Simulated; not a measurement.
# Li5O4Sb, a composed functional: a self-consistent calculation at fixed positions

Program: an electronic-structure code (development build), plane waves with its own PAW datasets. The cell is a crystal's, with a point defect. It was generated, and needn't be a real material.

## Input

Lengths are in Å, energies in eV and positions fractional. Keys for the starting density, mixing and convergence are left out.

```yaml
crystal:
  lattice:
    - [-0.00589, 3.834036, -0.016579]
    - [4.64602, -1.924206, 0.00844]
    - [1.804261, 0.019991, -5.289044]
  atoms:
    - { symbol: Li, position: [0.309137, 0.589917, 0.85264] }
    - { symbol: Li, position: [0.686901, 0.400012, 0.148679] }
    - { symbol: O, position: [0.874818, 0.701117, 0.830794] }
    - { symbol: Sb, position: [0.958601, 0.023595, 0.967254] }
    - { symbol: O, position: [0.140055, 0.301964, 0.666663] }
    - { symbol: O, position: [0.866592, 0.689245, 0.342809] }
    - { symbol: Li, position: [0.958782, 0.988456, 0.497825] }
    - { symbol: Li, position: [0.284971, 0.584562, 0.373317] }
    - { symbol: Li, position: [0.72553, 0.438251, 0.671964] }
    - { symbol: O, position: [0.482714, 0.022726, 0.005892] }
kpoints:
  mp_grid: { grid: [5, 4, 4], shift: [0.5, 0.5, 0.5] }
magnetization:
  spin_polarized: false
scf:
  occupations: { method: fermi_dirac }
  lower_state_search: "off"
hamiltonian:
  pseudopotentials: { kind: paw }
  xc:
    exchange: { pbe: { weight: 1.0, kappa: 0.508, mu: 0.1135 } }
    correlation: { pbe: { weight: 1.0, beta: 0.0325 } }
basis:
  ecutwfc: 420
```

## Result

- Free energy: -9664.4157 eV per cell, -966.4416 eV per atom (its zero depends on the PAW datasets)
- Energy extrapolated to zero smearing: -9664.4156 eV per cell
- Valence electrons: 54
- k-points at the start of the run: 40
- Spin: not polarised

Electrons near each atom are the smooth valence density's integral over a sphere (radii in Å: Li 1.40, O 0.95, Sb 1.40). The spheres may overlap, only waves up to 11 Å⁻¹ are summed, and the values aren't ionic charges.

| Atom | Electrons |
|---|---|
| Li 1 | 3.74 |
| Li 2 | 3.57 |
| O 3 | 5.84 |
| Sb 4 | 14.61 |
| O 5 | 5.93 |
| O 6 | 5.71 |
| Li 7 | 3.73 |
| Li 8 | 4.12 |
| Li 9 | 4.66 |
| O 10 | 5.87 |

Long-wave Fourier components of the smooth valence density, as its integral over the cell times exp(-iG·r), in electrons:

| h k l | d, Å | Re | Im |
|---|---|---|---|
| 0 0 1 | 5.289 | 12.0 | 7.52 |
| 0 1 0 | 4.394 | 5.26 | 2.82 |
| 0 1 1 | 4.091 | 18.6 | -0.65 |
| 1 -1 0 | 3.522 | 11.6 | -1.56 |
| 1 0 0 | 3.507 | 14.5 | 5.84 |
| 1 0 1 | 3.126 | 2.49 | 7.86 |
| 1 -1 -1 | 3.111 | 4.55 | -4.07 |
| 0 1 -1 | 2.945 | 8.84 | -0.72 |
| 1 -1 1 | 2.780 | -3.38 | 3.85 |
| 1 0 -1 | 2.754 | -2.36 | -1.54 |
| 0 1 2 | 2.680 | 3.22 | -1.63 |
| 0 0 2 | 2.644 | 5.20 | 6.79 |
| 1 -2 -1 | 2.367 | 4.18 | 3.72 |
| 1 1 1 | 2.365 | 5.21 | -0.58 |

This state isn't known to be the ground state.
